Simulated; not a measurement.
# NGePH6, a composed functional: a self-consistent calculation at fixed positions

Program: an electronic-structure code (development build), plane waves with its own PAW datasets. The system is an isolated atom, molecule or cluster in a periodic box.

## Input

Lengths are in Å, energies in eV and positions fractional. Keys for the starting density, mixing and convergence are left out.

```yaml
crystal:
  lattice:
    - [12.345677, 0.0, 0.0]
    - [0.0, 11.278737, 0.0]
    - [0.0, 0.0, 11.249176]
  atoms:
    - { symbol: "N", position: [0.578892878, 0.546900402, 0.623297099] }
    - { symbol: Ge, position: [0.539180876, 0.466569446, 0.483305577] }
    - { symbol: P, position: [0.368157698, 0.395837749, 0.498547856] }
    - { symbol: H, position: [0.663111357, 0.544493704, 0.599446843] }
    - { symbol: H, position: [0.546427599, 0.631242529, 0.630273513] }
    - { symbol: H, position: [0.617653624, 0.368757471, 0.454732588] }
    - { symbol: H, position: [0.554108347, 0.557181311, 0.38923899] }
    - { symbol: H, position: [0.336888643, 0.489763053, 0.553198286] }
    - { symbol: H, position: [0.34125956, 0.428297559, 0.369726487] }
kpoints:
  mp_grid: { grid: [1, 1, 1], shift: [0, 0, 0] }
magnetization:
  spin_polarized: false
scf:
  occupations: { method: fixed }
hamiltonian:
  pseudopotentials: { kind: paw }
  xc:
    exchange: hjs_pbesol
    correlation: pbesol
    exx: { coeff: 0.207, omega: 0.266 }
basis:
  ecutwfc: 420
```

## Result

- Free energy: -5481.7046 eV per cell, -609.0783 eV per atom (its zero depends on the PAW datasets)
- Valence electrons: 30
- k-points at the start of the run: 1
- Spin: not polarised

Electrons near each atom are the smooth valence density's integral over a sphere (radii in Å: N 1.02, Ge 1.40, P 1.39, H 0.66). The spheres may overlap, only waves up to 11 Å⁻¹ are summed, and the values aren't ionic charges.

| Atom | Electrons |
|---|---|
| N 1 | 5.23 |
| Ge 2 | 13.76 |
| P 3 | 4.97 |
| H 4 | 0.86 |
| H 5 | 0.92 |
| H 6 | 0.70 |
| H 7 | 0.73 |
| H 8 | 0.84 |
| H 9 | 0.65 |

Long-wave Fourier components of the smooth valence density, as its integral over the cell times exp(-iG·r), in electrons:

| h k l | d, Å | Re | Im |
|---|---|---|---|
| 1 0 0 | 12.346 | -24.8 | 2.60 |
| 0 1 0 | 11.279 | -26.6 | -4.21 |
| 0 0 1 | 11.249 | -26.2 | 1.98 |
| 1 1 0 | 8.327 | 19.8 | 0.00 |
| 1 -1 0 | 8.327 | 24.7 | -5.91 |
| 1 0 1 | 8.315 | 19.9 | -3.47 |
| 1 0 -1 | 8.315 | 23.7 | -0.31 |
| 0 1 1 | 7.965 | 21.1 | 2.73 |
| 0 1 -1 | 7.965 | 25.3 | 6.31 |
| 1 1 1 | 6.693 | -14.3 | -0.28 |
| 1 1 -1 | 6.693 | -21.0 | -1.84 |
| 1 -1 1 | 6.693 | -21.4 | 7.58 |
| 1 -1 -1 | 6.693 | -21.5 | 3.58 |
| 2 0 0 | 6.173 | 13.6 | -7.07 |

This state isn't known to be the ground state.
